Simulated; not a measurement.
# Mn2Si2Cl, PBE: a self-consistent calculation at fixed positions

Program: an electronic-structure code (development build), plane waves with its own PAW datasets. The cell is a known structure type with other elements put in, then strained and with its atoms displaced. It was generated, and needn't be a real material.

## Input

Lengths are in Å, energies in eV and positions fractional. Keys for the starting density, mixing and convergence are left out.

```yaml
crystal:
  lattice:
    - [0.079459, 3.816765, -0.100824]
    - [3.916452, 0.079459, 0.090294]
    - [1.887401, 2.07156, -4.797368]
  atoms:
    - { symbol: Mn, position: [0.732576, 0.24288, 0.497687] }
    - { symbol: Mn, position: [0.271885, 0.741008, 0.50454] }
    - { symbol: Si, position: [0.349363, 0.381222, 0.228585] }
    - { symbol: Si, position: [0.615425, 0.630636, 0.751054] }
    - { symbol: Cl, position: [0.994885, 0.014379, 0.019322] }
kpoints:
  mp_grid: { grid: [5, 5, 4], shift: [0.0, 0.5, 0.0] }
magnetization:
  spin_polarized: false
scf:
  occupations: { method: fermi_dirac }
  lower_state_search: "off"
hamiltonian:
  pseudopotentials: { kind: paw }
  xc: pbe
basis:
  ecutwfc: 420
```

## Result

- Free energy: -10146.1337 eV per cell, -2029.2267 eV per atom (its zero depends on the PAW datasets)
- Energy extrapolated to zero smearing: -10146.0021 eV per cell
- Valence electrons: 45
- k-points at the start of the run: 51
- Spin: not polarised

Electrons near each atom are the smooth valence density's integral over a sphere (radii in Å: Mn 1.40, Si 1.40, Cl 1.28). The spheres may overlap, only waves up to 11 Å⁻¹ are summed, and the values aren't ionic charges.

| Atom | Electrons |
|---|---|
| Mn 1 | 14.98 |
| Mn 2 | 14.96 |
| Si 3 | 3.84 |
| Si 4 | 4.00 |
| Cl 5 | 6.14 |

Long-wave Fourier components of the smooth valence density, as its integral over the cell times exp(-iG·r), in electrons:

| h k l | d, Å | Re | Im |
|---|---|---|---|
| 0 0 1 | 4.783 | -20.1 | -0.40 |
| 0 1 0 | 3.682 | 1.72 | -0.29 |
| 1 0 1 | 3.607 | 5.00 | -0.92 |
| 0 1 1 | 3.561 | 1.32 | -0.95 |
| 1 0 0 | 3.476 | -0.71 | -0.05 |
| 1 1 1 | 2.790 | -14.9 | -0.86 |
| 1 -1 0 | 2.672 | -14.7 | 1.86 |
| 0 1 -1 | 2.531 | 3.98 | 0.02 |
| 1 0 2 | 2.513 | 0.14 | -0.25 |
| 0 1 2 | 2.416 | 3.63 | -0.74 |
| 1 1 2 | 2.415 | 20.0 | -0.28 |
| 1 -1 1 | 2.406 | 19.9 | -1.24 |
| 1 1 0 | 2.404 | 19.9 | 0.47 |
| 0 0 2 | 2.392 | 19.2 | -0.92 |

This state isn't known to be the ground state.
